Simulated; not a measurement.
# Hf2Si2Ba8, PBE: a self-consistent calculation at fixed positions

Program: an electronic-structure code (development build), plane waves with its own PAW datasets. The cell is disordered. It was generated, and needn't be a real material.

## Input

Lengths are in Å, energies in eV and positions fractional. Keys for the starting density, mixing and convergence are left out.

```yaml
crystal:
  lattice:
    - [7.523935, -0.028192, 1.035424]
    - [-0.806252, 7.702985, -0.818366]
    - [-0.008973, 0.441014, 6.531105]
  atoms:
    - { symbol: Hf, position: [0.196242, 0.358014, 0.97815] }
    - { symbol: Hf, position: [0.392987, 0.990115, 0.656251] }
    - { symbol: Si, position: [0.236119, 0.623627, 0.563886] }
    - { symbol: Si, position: [0.740485, 0.941312, 0.761861] }
    - { symbol: Ba, position: [0.782323, 0.205608, 0.433464] }
    - { symbol: Ba, position: [0.314074, 0.300631, 0.410131] }
    - { symbol: Ba, position: [0.027357, 0.869899, 0.471382] }
    - { symbol: Ba, position: [0.038336, 0.975062, 0.979532] }
    - { symbol: Ba, position: [0.616855, 0.777533, 0.30818] }
    - { symbol: Ba, position: [0.600759, 0.21964, 0.983416] }
    - { symbol: Ba, position: [0.906973, 0.564651, 0.843225] }
    - { symbol: Ba, position: [0.488467, 0.653823, 0.841599] }
kpoints:
  mp_grid: { grid: [3, 3, 3], shift: [0.5, 0.5, 0.0] }
magnetization:
  spin_polarized: false
scf:
  occupations: { method: fermi_dirac }
  lower_state_search: "off"
hamiltonian:
  pseudopotentials: { kind: paw }
  xc: pbe
basis:
  ecutwfc: 420
```

## Result

- Free energy: -80300.6752 eV per cell, -6691.7229 eV per atom (its zero depends on the PAW datasets)
- Energy extrapolated to zero smearing: -80300.4286 eV per cell
- Valence electrons: 140
- k-points at the start of the run: 14
- Spin: not polarised

Electrons near each atom are the smooth valence density's integral over a sphere (radii in Å: Hf 1.40, Si 1.40, Ba 1.40). The spheres may overlap, only waves up to 11 Å⁻¹ are summed, and the values aren't ionic charges.

| Atom | Electrons |
|---|---|
| Hf 1 | 23.91 |
| Hf 2 | 24.04 |
| Si 3 | 3.40 |
| Si 4 | 3.57 |
| Ba 5 | 7.50 |
| Ba 6 | 7.57 |
| Ba 7 | 7.65 |
| Ba 8 | 7.61 |
| Ba 9 | 7.50 |
| Ba 10 | 7.57 |
| Ba 11 | 7.57 |
| Ba 12 | 7.65 |

Long-wave Fourier components of the smooth valence density, as its integral over the cell times exp(-iG·r), in electrons:

| h k l | d, Å | Re | Im |
|---|---|---|---|
| 0 1 0 | 7.729 | 14.0 | -12.1 |
| 1 0 0 | 7.475 | -10.3 | -26.4 |
| 0 0 1 | 6.485 | 7.43 | 26.2 |
| 1 -1 0 | 5.716 | 1.57 | 6.49 |
| 1 0 1 | 5.250 | 26.9 | -17.5 |
| 1 1 0 | 5.085 | -28.1 | 1.09 |
| 0 1 -1 | 5.023 | -20.8 | -26.2 |
| 0 1 1 | 4.915 | -31.8 | -6.79 |
| 1 0 -1 | 4.609 | 0.53 | 2.26 |
| 1 -1 1 | 4.560 | 29.1 | 0.80 |
| 1 1 1 | 4.154 | 1.59 | -4.05 |
| 1 -1 -1 | 4.060 | 8.93 | 34.2 |
| 0 2 0 | 3.865 | 5.64 | 19.6 |
| 1 1 -1 | 3.864 | -20.3 | 22.1 |

This state isn't known to be the ground state.
